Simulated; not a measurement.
# Eu2Se2, PBE with spin-orbit coupling: a self-consistent calculation at fixed positions

Program: an electronic-structure code (development build), plane waves with its own PAW datasets. The cell is a known structure type with other elements put in, at an estimated volume. It was generated, and needn't be a real material.

## Input

Lengths are in Å, energies in eV and positions fractional. Keys for the starting density, mixing and convergence are left out.

```yaml
crystal:
  lattice:
    - [2.975061, 2.975061, 5.950122]
    - [-2.975061, 2.975061, 0.0]
    - [2.975061, 2.975061, 0.0]
  atoms:
    - { symbol: Eu, position: [0.0, 0.0, 0.0], spin: 7, spin_axis: [0.70711, 0.70711, 0.0] }
    - { symbol: Eu, position: [0.5, 0.5, 0.0], spin: 7, spin_axis: [0.70711, 0.70711, 0.0] }
    - { symbol: Se, position: [0.0, 0.5, 0.5] }
    - { symbol: Se, position: [0.5, 0.0, 0.5] }
kpoints:
  mp_grid: { grid: [3, 4, 5], shift: [0.5, 0.0, 0.0] }
magnetization:
  noncollinear: true
  spin_orbit: true
scf:
  occupations: { method: gaussian, width: 0.1209 }
hamiltonian:
  pseudopotentials: { kind: paw_fr }
  xc: pbe
basis:
  ecutwfc: 420
```

## Result

- Free energy: -28498.0893 eV per cell, -7124.5223 eV per atom (its zero depends on the PAW datasets)
- Energy extrapolated to zero smearing: -28498.0785 eV per cell
- Valence electrons: 66
- k-points at the start of the run: 24
- Spin: spinor wavefunctions
- Total spin moment of the cell: about (6.8, 6.8, 9.8) μB

Electrons near each atom are the smooth valence density's integral over a sphere (radii in Å: Eu 1.40, Se 1.40). The spheres may overlap, only waves up to 11 Å⁻¹ are summed, and the values aren't ionic charges. The spin moments are the program's own, under a smooth weight round each atom that overlaps its neighbours', so an atom can show some of a neighbour's spin and they needn't add up to the total.

| Atom | Electrons | Spin moment (x, y, z), μB |
|---|---|---|
| Eu 1 | 14.84 | 3.13, 3.13, 4.53 |
| Eu 2 | 14.84 | 3.13, 3.13, 4.53 |
| Se 3 | 15.24 | -0.01, -0.01, -0.02 |
| Se 4 | 15.24 | -0.01, -0.01, -0.02 |

Long-wave Fourier components of the smooth valence density, as its integral over the cell times exp(-iG·r), in electrons:

| h k l | d, Å | Re | Im |
|---|---|---|---|
| 0 0 1 | 3.435 | -2.08 | 0.00 |
| 1 1 0 | 3.435 | -2.08 | 0.00 |
| 1 -1 0 | 3.435 | -2.08 | 0.00 |
| 2 0 1 | 3.435 | -2.08 | 0.00 |
| 1 1 1 | 2.975 | 41.1 | 0.00 |
| 1 -1 1 | 2.975 | 41.1 | 0.00 |
| 2 0 0 | 2.975 | 41.1 | 0.00 |
| 0 2 0 | 2.104 | 29.3 | 0.00 |
| 1 1 -1 | 2.104 | 29.3 | 0.00 |
| 1 -1 -1 | 2.104 | 29.3 | 0.00 |
| 2 0 2 | 2.104 | 29.3 | 0.00 |
| 3 1 1 | 2.104 | 29.3 | 0.00 |
| 3 -1 1 | 2.104 | 29.3 | 0.00 |
| 0 2 1 | 1.794 | -3.81 | 0.00 |

This state isn't known to be the ground state.
